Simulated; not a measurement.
# Sn2Al2Sr3, PBE: a self-consistent calculation at fixed positions

Program: an electronic-structure code (development build), plane waves with its own PAW datasets. The cell is strained, with displaced atoms. It was generated, and needn't be a real material.

## Input

Lengths are in Å, energies in eV and positions fractional. Keys for the starting density, mixing and convergence are left out.

```yaml
crystal:
  lattice:
    - [-0.04376, 0.028409, 4.952455]
    - [4.390795, 0.008447, -0.03952]
    - [2.236001, 9.739546, -2.439115]
  atoms:
    - { symbol: Sn, position: [0.328546, 0.586721, 0.721216] }
    - { symbol: Sn, position: [0.686819, 0.337119, 0.272391] }
    - { symbol: Al, position: [0.4706, 0.10731, 0.857607] }
    - { symbol: Al, position: [0.597926, 0.887951, 0.143278] }
    - { symbol: Sr, position: [0.97186, 0.518993, 0.984126] }
    - { symbol: Sr, position: [0.207118, 0.830473, 0.365446] }
    - { symbol: Sr, position: [0.811044, 0.172882, 0.655871] }
kpoints:
  mp_grid: { grid: [4, 4, 2], shift: [0.0, 0.5, 0.0] }
magnetization:
  spin_polarized: false
scf:
  occupations: { method: fermi_dirac }
  lower_state_search: "off"
hamiltonian:
  pseudopotentials: { kind: paw }
  xc: pbe
basis:
  ecutwfc: 420
```

## Result

- Free energy: -23757.9635 eV per cell, -3393.9948 eV per atom (its zero depends on the PAW datasets)
- Energy extrapolated to zero smearing: -23757.9100 eV per cell
- Valence electrons: 64
- k-points at the start of the run: 16
- Spin: not polarised

Electrons near each atom are the smooth valence density's integral over a sphere (radii in Å: Sn 1.40, Al 1.40, Sr 1.40). The spheres may overlap, only waves up to 11 Å⁻¹ are summed, and the values aren't ionic charges.

| Atom | Electrons |
|---|---|
| Sn 1 | 12.54 |
| Sn 2 | 12.47 |
| Al 3 | 2.29 |
| Al 4 | 2.15 |
| Sr 5 | 8.03 |
| Sr 6 | 8.04 |
| Sr 7 | 8.09 |

Long-wave Fourier components of the smooth valence density, as its integral over the cell times exp(-iG·r), in electrons:

| h k l | d, Å | Re | Im |
|---|---|---|---|
| 0 0 1 | 9.749 | -2.97 | 1.57 |
| 0 0 2 | 4.875 | -18.6 | 1.02 |
| 1 0 0 | 4.813 | -1.10 | 2.11 |
| 1 0 -1 | 4.786 | -6.33 | 2.49 |
| 0 1 1 | 4.287 | -10.3 | -3.40 |
| 0 1 0 | 4.279 | -12.6 | -2.83 |
| 1 0 1 | 3.961 | 13.1 | 2.67 |
| 1 0 -2 | 3.917 | 7.60 | -2.18 |
| 0 1 2 | 3.645 | 1.00 | 5.90 |
| 0 1 -1 | 3.631 | -1.41 | 3.96 |
| 1 -1 -1 | 3.314 | 20.5 | -5.76 |
| 1 1 0 | 3.256 | 19.8 | 2.50 |
| 0 0 3 | 3.250 | 20.9 | 0.15 |
| 1 -1 0 | 3.143 | -17.3 | 0.69 |

This state isn't known to be the ground state.
